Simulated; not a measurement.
# Au2YbSn, PBE: a self-consistent calculation at fixed positions

Program: an electronic-structure code (development build), plane waves with its own PAW datasets. The cell is a known structure type with other elements put in, then strained and with its atoms displaced. It was generated, and needn't be a real material.

## Input

Lengths are in Å, energies in eV and positions fractional. Keys for the starting density, mixing and convergence are left out.

```yaml
crystal:
  lattice:
    - [0.001507, 3.387471, 3.38884]
    - [3.392551, 0.000741, 3.389605]
    - [3.390097, 3.385783, 0.003195]
  atoms:
    - { symbol: Au, position: [0.246268, 0.247075, 0.242593] }
    - { symbol: Au, position: [0.754726, 0.765759, 0.746153] }
    - { symbol: Yb, position: [0.512431, 0.492687, 0.49053] }
    - { symbol: Sn, position: [0.997185, 0.999958, 0.00137] }
kpoints:
  mp_grid: { grid: [5, 5, 5], shift: [0.0, 0.5, 0.0] }
magnetization:
  spin_polarized: false
scf:
  occupations: { method: fermi_dirac }
  lower_state_search: "off"
hamiltonian:
  pseudopotentials: { kind: paw }
  xc: pbe
basis:
  ecutwfc: 420
```

## Result

- Free energy: -46120.0590 eV per cell, -11530.0148 eV per atom (its zero depends on the PAW datasets)
- Energy extrapolated to zero smearing: -46119.9958 eV per cell
- Valence electrons: 76
- k-points at the start of the run: 63
- Spin: not polarised

Electrons near each atom are the smooth valence density's integral over a sphere (radii in Å: Au 1.40, Yb 1.40, Sn 1.40). The spheres may overlap, only waves up to 11 Å⁻¹ are summed, and the values aren't ionic charges.

| Atom | Electrons |
|---|---|
| Au 1 | 17.97 |
| Au 2 | 17.97 |
| Yb 3 | 22.22 |
| Sn 4 | 12.30 |

Long-wave Fourier components of the smooth valence density, as its integral over the cell times exp(-iG·r), in electrons:

| h k l | d, Å | Re | Im |
|---|---|---|---|
| 1 1 1 | 3.914 | -11.6 | -0.40 |
| 0 1 0 | 3.913 | -7.22 | -0.93 |
| 1 0 0 | 3.912 | -8.09 | 1.64 |
| 0 0 1 | 3.909 | -8.55 | -1.19 |
| 0 1 1 | 3.391 | 0.66 | 1.92 |
| 1 1 0 | 3.388 | 0.80 | 0.72 |
| 1 0 1 | 3.386 | 0.72 | -1.08 |
| 1 2 1 | 2.398 | 38.7 | 0.20 |
| 1 -1 0 | 2.396 | 38.8 | -0.93 |
| 2 1 1 | 2.396 | 38.8 | -0.74 |
| 1 1 2 | 2.396 | 38.7 | 1.72 |
| 1 0 -1 | 2.395 | 38.7 | -2.46 |
| 0 1 -1 | 2.394 | 38.8 | -1.53 |
| 0 2 1 | 2.045 | -8.53 | -1.80 |

This state isn't known to be the ground state.
